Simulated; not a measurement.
# Sn8Te8Al, r2SCAN: a self-consistent calculation at fixed positions

Program: an electronic-structure code (development build), plane waves with its own PAW datasets. The cell is a crystal's, with a point defect. It was generated, and needn't be a real material.

## Input

Lengths are in Å, energies in eV and positions fractional. Keys for the starting density, mixing and convergence are left out.

```yaml
crystal:
  lattice:
    - [-0.009823, 6.419908, 6.518667]
    - [9.665828, 0.010635, 3.233964]
    - [6.451341, -0.038195, -6.490295]
  atoms:
    - { symbol: Sn, position: [0.998226, 0.019906, 0.969305] }
    - { symbol: Sn, position: [0.506895, 0.008721, 0.003203] }
    - { symbol: Sn, position: [0.983538, 0.017938, 0.460006] }
    - { symbol: Sn, position: [0.950697, 0.551468, 0.183444] }
    - { symbol: Sn, position: [0.497886, 0.043171, 0.480373] }
    - { symbol: Sn, position: [0.470553, 0.509396, 0.208262] }
    - { symbol: Sn, position: [0.995777, 0.466078, 0.738188] }
    - { symbol: Sn, position: [0.532005, 0.46454, 0.782056] }
    - { symbol: Te, position: [0.485609, 0.236605, 0.110065] }
    - { symbol: Te, position: [0.983551, 0.286576, 0.115236] }
    - { symbol: Te, position: [0.50894, 0.242447, 0.620038] }
    - { symbol: Te, position: [0.454799, 0.763414, 0.317677] }
    - { symbol: Te, position: [0.012855, 0.238324, 0.64426] }
    - { symbol: Te, position: [0.952194, 0.772497, 0.354388] }
    - { symbol: Te, position: [0.490121, 0.741622, 0.917248] }
    - { symbol: Te, position: [0.004092, 0.750157, 0.881788] }
    - { symbol: Al, position: [0.802796, 0.152776, 0.603992] }
kpoints:
  mp_grid: { grid: [3, 3, 3], shift: [0.0, 0.0, 0.0] }
magnetization:
  spin_polarized: false
scf:
  occupations: { method: fermi_dirac, width: 0.0445 }
  lower_state_search: "off"
hamiltonian:
  pseudopotentials: { kind: paw }
  xc: r2scan
basis:
  ecutwfc: 500
```

## Result

- Free energy: -104805.7439 eV per cell, -6165.0438 eV per atom (its zero depends on the PAW datasets)
- Energy extrapolated to zero smearing: -104805.7190 eV per cell
- Valence electrons: 243
- k-points at the start of the run: 14
- Spin: not polarised

Electrons near each atom are the smooth valence density's integral over a sphere (radii in Å: Sn 1.40, Te 1.40, Al 1.40). The spheres may overlap, only waves up to 11 Å⁻¹ are summed, and the values aren't ionic charges.

| Atom | Electrons |
|---|---|
| Sn 1 | 12.37 |
| Sn 2 | 12.14 |
| Sn 3 | 12.05 |
| Sn 4 | 12.07 |
| Sn 5 | 12.09 |
| Sn 6 | 12.18 |
| Sn 7 | 12.08 |
| Sn 8 | 12.01 |
| Te 9 | 14.14 |
| Te 10 | 14.10 |
| Te 11 | 14.16 |
| Te 12 | 14.06 |
| Te 13 | 14.39 |
| Te 14 | 14.09 |
| Te 15 | 14.12 |
| Te 16 | 14.10 |
| Al 17 | 2.81 |

Long-wave Fourier components of the smooth valence density, as its integral over the cell times exp(-iG·r), in electrons:

| h k l | d, Å | Re | Im |
|---|---|---|---|
| 1 0 -1 | 7.833 | -3.78 | -11.0 |
| 0 1 1 | 7.765 | 5.67 | 8.50 |
| 1 1 0 | 7.453 | 1.18 | 2.64 |
| 0 1 0 | 7.407 | 4.13 | -9.14 |
| 1 0 0 | 6.386 | 0.41 | 6.70 |
| 1 -1 -1 | 5.906 | -3.30 | 2.53 |
| 0 0 1 | 5.876 | 18.2 | -4.96 |
| 1 1 -1 | 4.976 | -2.77 | -12.2 |
| 0 2 1 | 4.959 | -5.29 | 5.38 |
| 1 -1 -2 | 4.575 | -4.89 | -18.4 |
| 1 2 0 | 4.567 | 1.32 | 10.8 |
| 2 1 -1 | 4.385 | -0.64 | 0.60 |
| 2 0 -1 | 4.357 | -9.64 | -0.42 |
| 1 2 1 | 4.349 | -0.29 | -2.15 |

This state isn't known to be the ground state.
